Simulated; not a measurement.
# H4PtNa2F6AuO2, a composed functional: a self-consistent calculation at fixed positions

Program: an electronic-structure code (development build), plane waves with its own PAW datasets. The cell is a stack of two films. It was generated, and needn't be a real material.

## Input

Lengths are in Å, energies in eV and positions fractional. Keys for the starting density, mixing and convergence are left out.

```yaml
crystal:
  lattice:
    - [5.186109, -0.029269, 0.013361]
    - [-1.656341, -4.866242, -0.006708]
    - [0.026454, 0.005038, 10.318951]
  atoms:
    - { symbol: H, position: [0.285361, 0.860928, 0.285606] }
    - { symbol: H, position: [0.859787, 0.435498, 0.287045] }
    - { symbol: H, position: [0.70518, 0.588326, 0.115118] }
    - { symbol: H, position: [0.122722, 0.021234, 0.115724] }
    - { symbol: Pt, position: [0.980438, 0.732947, 0.206314] }
    - { symbol: Na, position: [0.644308, 0.069219, 0.099489] }
    - { symbol: Na, position: [0.329395, 0.377804, 0.296813] }
    - { symbol: F, position: [0.743906, 0.36601, 0.91353] }
    - { symbol: F, position: [0.388969, 0.859424, 0.831905] }
    - { symbol: F, position: [0.292621, 0.707344, 0.522213] }
    - { symbol: F, position: [0.877858, 0.715602, 0.72182] }
    - { symbol: Au, position: [0.05855, 0.609743, 0.872765] }
    - { symbol: O, position: [0.652585, 0.128101, 0.641461] }
    - { symbol: O, position: [0.527372, 0.293367, 0.599928] }
    - { symbol: F, position: [0.020254, 0.099152, 0.487539] }
    - { symbol: F, position: [0.157356, 0.336667, 0.765885] }
kpoints:
  mp_grid: { grid: [4, 4, 2], shift: [0.5, 0.0, 0.0] }
magnetization:
  spin_polarized: false
scf:
  occupations: { method: fermi_dirac, width: 0.0155 }
  lower_state_search: "off"
hamiltonian:
  pseudopotentials: { kind: paw }
  xc:
    exchange: { pbe: { weight: 1.0, kappa: 0.856, mu: 0.1572 } }
    correlation: lyp
basis:
  ecutwfc: 420
```

## Result

- Free energy: -34396.6728 eV per cell, -2149.7920 eV per atom (its zero depends on the PAW datasets)
- Energy extrapolated to zero smearing: -34396.6663 eV per cell
- Valence electrons: 113
- k-points at the start of the run: 16
- Spin: not polarised

Electrons near each atom are the smooth valence density's integral over a sphere (radii in Å: H 0.66, Pt 1.40, Na 1.40, F 0.96, Au 1.40, O 0.95). The spheres may overlap, only waves up to 11 Å⁻¹ are summed, and the values aren't ionic charges.

| Atom | Electrons |
|---|---|
| H 1 | 0.63 |
| H 2 | 0.66 |
| H 3 | 0.66 |
| H 4 | 0.66 |
| Pt 5 | 17.11 |
| Na 6 | 8.19 |
| Na 7 | 8.16 |
| F 8 | 6.81 |
| F 9 | 6.71 |
| F 10 | 6.40 |
| F 11 | 6.56 |
| Au 12 | 18.56 |
| O 13 | 5.49 |
| O 14 | 5.52 |
| F 15 | 6.41 |
| F 16 | 6.57 |

Long-wave Fourier components of the smooth valence density, as its integral over the cell times exp(-iG·r), in electrons:

| h k l | d, Å | Re | Im |
|---|---|---|---|
| 0 0 1 | 10.319 | 9.23 | 11.6 |
| 0 0 2 | 5.159 | -18.0 | 3.12 |
| 1 0 0 | 4.919 | 21.0 | -4.95 |
| 0 1 0 | 4.875 | -11.2 | 11.3 |
| 1 0 1 | 4.448 | 9.81 | 8.98 |
| 1 0 -1 | 4.432 | 8.01 | 9.86 |
| 0 1 -1 | 4.410 | -9.67 | 17.1 |
| 0 1 1 | 4.407 | -4.82 | 2.64 |
| 1 -1 0 | 4.189 | -21.7 | -15.1 |
| 1 -1 1 | 3.888 | -23.7 | -27.3 |
| 1 -1 -1 | 3.875 | -15.5 | 8.45 |
| 1 0 2 | 3.568 | 6.76 | 15.8 |
| 1 0 -2 | 3.552 | -28.7 | -6.00 |
| 0 1 -2 | 3.545 | 14.3 | 8.38 |

This state isn't known to be the ground state.
